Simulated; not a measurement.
# La4O8Co2Ge2, a composed functional: a self-consistent calculation at fixed positions

Program: an electronic-structure code (development build), plane waves with its own PAW datasets. The cell is a slab in vacuum. It was generated, and needn't be a real material.

## Input

Lengths are in Å, energies in eV and positions fractional. Keys for the starting density, mixing and convergence are left out.

```yaml
crystal:
  lattice:
    - [5.933189, 0.0, 0.0]
    - [-0.174254, -7.358845, 0.0]
    - [0.0, 0.0, 14.827528]
  atoms:
    - { symbol: La, position: [0.308614, 0.257371, 0.115896] }
    - { symbol: La, position: [0.681808, 0.746915, 0.302267] }
    - { symbol: O, position: [0.38291, 0.214863, 0.289904] }
    - { symbol: O, position: [0.624348, 0.728799, 0.090578] }
    - { symbol: O, position: [0.140605, 0.555174, 0.092444] }
    - { symbol: O, position: [0.830557, 0.041162, 0.283017] }
    - { symbol: O, position: [0.201651, 0.963751, 0.070343] }
    - { symbol: O, position: [0.784737, 0.443703, 0.260913] }
    - { symbol: La, position: [0.179791, 0.481635, 0.313452] }
    - { symbol: La, position: [0.830493, 0.985131, 0.1254] }
    - { symbol: Co, position: [0.193682, 0.001697, 0.30877] }
    - { symbol: Co, position: [0.810376, 0.496695, 0.123344] }
    - { symbol: O, position: [0.278824, 0.766055, 0.252388] }
    - { symbol: O, position: [0.711741, 0.278711, 0.067341] }
    - { symbol: Ge, position: [0.691788, 0.227796, 0.308852] }
    - { symbol: Ge, position: [0.311209, 0.745926, 0.127659] }
kpoints:
  mp_grid: { grid: [3, 3, 1], shift: [0.5, 0.5, 0.0] }
magnetization:
  spin_polarized: false
scf:
  occupations: { method: fermi_dirac }
  lower_state_search: "off"
hamiltonian:
  pseudopotentials: { kind: paw }
  xc: { exchange: pbe, correlation: pbe }
basis:
  ecutwfc: 420
```

## Result

- Free energy: -48383.1996 eV per cell, -3023.9500 eV per atom (its zero depends on the PAW datasets)
- Energy extrapolated to zero smearing: -48382.9564 eV per cell
- Valence electrons: 154
- k-points at the start of the run: 5
- Spin: not polarised

Electrons near each atom are the smooth valence density's integral over a sphere (radii in Å: La 1.40, O 0.95, Co 1.39, Ge 1.40). The spheres may overlap, only waves up to 11 Å⁻¹ are summed, and the values aren't ionic charges.

| Atom | Electrons |
|---|---|
| La 1 | 8.25 |
| La 2 | 8.29 |
| O 3 | 5.72 |
| O 4 | 5.62 |
| O 5 | 5.68 |
| O 6 | 5.85 |
| O 7 | 5.66 |
| O 8 | 5.72 |
| La 9 | 8.29 |
| La 10 | 8.38 |
| Co 11 | 16.57 |
| Co 12 | 16.73 |
| O 13 | 5.71 |
| O 14 | 5.58 |
| Ge 15 | 14.40 |
| Ge 16 | 13.90 |

Long-wave Fourier components of the smooth valence density, as its integral over the cell times exp(-iG·r), in electrons:

| h k l | d, Å | Re | Im |
|---|---|---|---|
| 0 0 1 | 14.828 | 35.8 | -119 |
| 0 0 2 | 7.414 | -43.5 | -28.7 |
| 0 1 0 | 7.359 | 1.36 | -0.69 |
| 0 1 1 | 6.592 | -12.8 | 5.81 |
| 0 1 -1 | 6.592 | -9.36 | 12.6 |
| 1 0 0 | 5.931 | 1.95 | 0.53 |
| 1 0 1 | 5.507 | 1.23 | 1.52 |
| 1 0 -1 | 5.507 | 1.09 | 4.17 |
| 0 1 2 | 5.223 | 7.40 | 23.3 |
| 0 1 -2 | 5.223 | -24.4 | -13.6 |
| 0 0 3 | 4.942 | 17.9 | -13.2 |
| 1 -1 0 | 4.673 | -17.3 | -18.1 |
| 1 0 2 | 4.632 | 4.43 | -0.85 |
| 1 0 -2 | 4.632 | -4.02 | 2.51 |

This state isn't known to be the ground state.
